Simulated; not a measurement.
# Ti2O6Ba2, r2SCAN +U: a self-consistent calculation at fixed positions

Program: an electronic-structure code (development build), plane waves with its own PAW datasets. The cell matches entry 1525437 of the Crystallography Open Database, at 0.974 times its volume per atom.

## Input

Lengths are in Å, energies in eV and positions fractional. Keys for the starting density, mixing and convergence are left out.

```yaml
crystal:
  lattice:
    - [3.95704756, 0.0, 3.99025841]
    - [0.0, 3.95704756, 0.0]
    - [3.95704756, 0.0, -3.99025841]
  atoms:
    - { symbol: Ti, position: [0.005, 0.5, 0.495] }
    - { symbol: Ti, position: [0.505, 0.5, 0.995] }
    - { symbol: O, position: [0.4895, 0.0, 0.0105] }
    - { symbol: O, position: [0.9895, 0.0, 0.5105] }
    - { symbol: O, position: [0.2395, 0.5, 0.7605] }
    - { symbol: O, position: [0.7395, 0.5, 0.2605] }
    - { symbol: O, position: [0.239, 0.5, 0.261] }
    - { symbol: O, position: [0.739, 0.5, 0.761] }
    - { symbol: Ba, position: [0.0, 0.0, 0.0] }
    - { symbol: Ba, position: [0.5, 0.0, 0.5] }
kpoints:
  mp_grid: { grid: [3, 5, 3], shift: [0.5, 0.0, 0.5] }
magnetization:
  spin_polarized: true
scf:
  occupations: { method: fermi_dirac }
hamiltonian:
  pseudopotentials: { kind: paw }
  xc: r2scan
  hubbard:
    projectors: all-electron-ortho-atomic
    sites: [{ species: Ti, l: d, u_eff: 1.91 }]
basis:
  ecutwfc: 500
```

## Result

- Free energy: -20364.2685 eV per cell, -2036.4268 eV per atom (its zero depends on the PAW datasets)
- Energy extrapolated to zero smearing: -20364.2685 eV per cell
- Valence electrons: 80
- k-points at the start of the run: 12
- Spin: collinear, with every site's spin moment under 0.01 μB

Electrons near each atom are the smooth valence density's integral over a sphere (radii in Å: Ti 1.40, O 0.95, Ba 1.40). The spheres may overlap, only waves up to 11 Å⁻¹ are summed, and the values aren't ionic charges.

| Atom | Electrons |
|---|---|
| Ti 1 | 11.79 |
| Ti 2 | 11.79 |
| O 3 | 5.77 |
| O 4 | 5.77 |
| O 5 | 5.77 |
| O 6 | 5.77 |
| O 7 | 5.78 |
| O 8 | 5.78 |
| Ba 9 | 7.46 |
| Ba 10 | 7.46 |

Long-wave Fourier components of the smooth valence density, as its integral over the cell times exp(-iG·r), in electrons:

| h k l | d, Å | Re | Im |
|---|---|---|---|
| 1 0 -1 | 3.990 | -16.9 | -0.19 |
| 0 1 0 | 3.957 | -17.0 | 0.00 |
| 1 0 1 | 3.957 | -17.0 | 0.00 |
| 0 0 2 | 2.810 | 10.8 | 2.10 |
| 1 1 -1 | 2.810 | 10.8 | -2.10 |
| 1 -1 -1 | 2.810 | 10.8 | -2.10 |
| 2 0 0 | 2.810 | 10.8 | -2.10 |
| 1 1 1 | 2.798 | 10.7 | 0.00 |
| 1 -1 1 | 2.798 | 10.7 | 0.00 |
| 0 1 2 | 2.291 | 13.9 | -3.66 |
| 0 1 -2 | 2.291 | 13.9 | 3.66 |
| 2 1 0 | 2.291 | 13.9 | 3.66 |
| 2 -1 0 | 2.291 | 13.9 | 3.66 |
| 2 0 -2 | 1.995 | 28.9 | 3.74 |

This state isn't known to be the ground state.
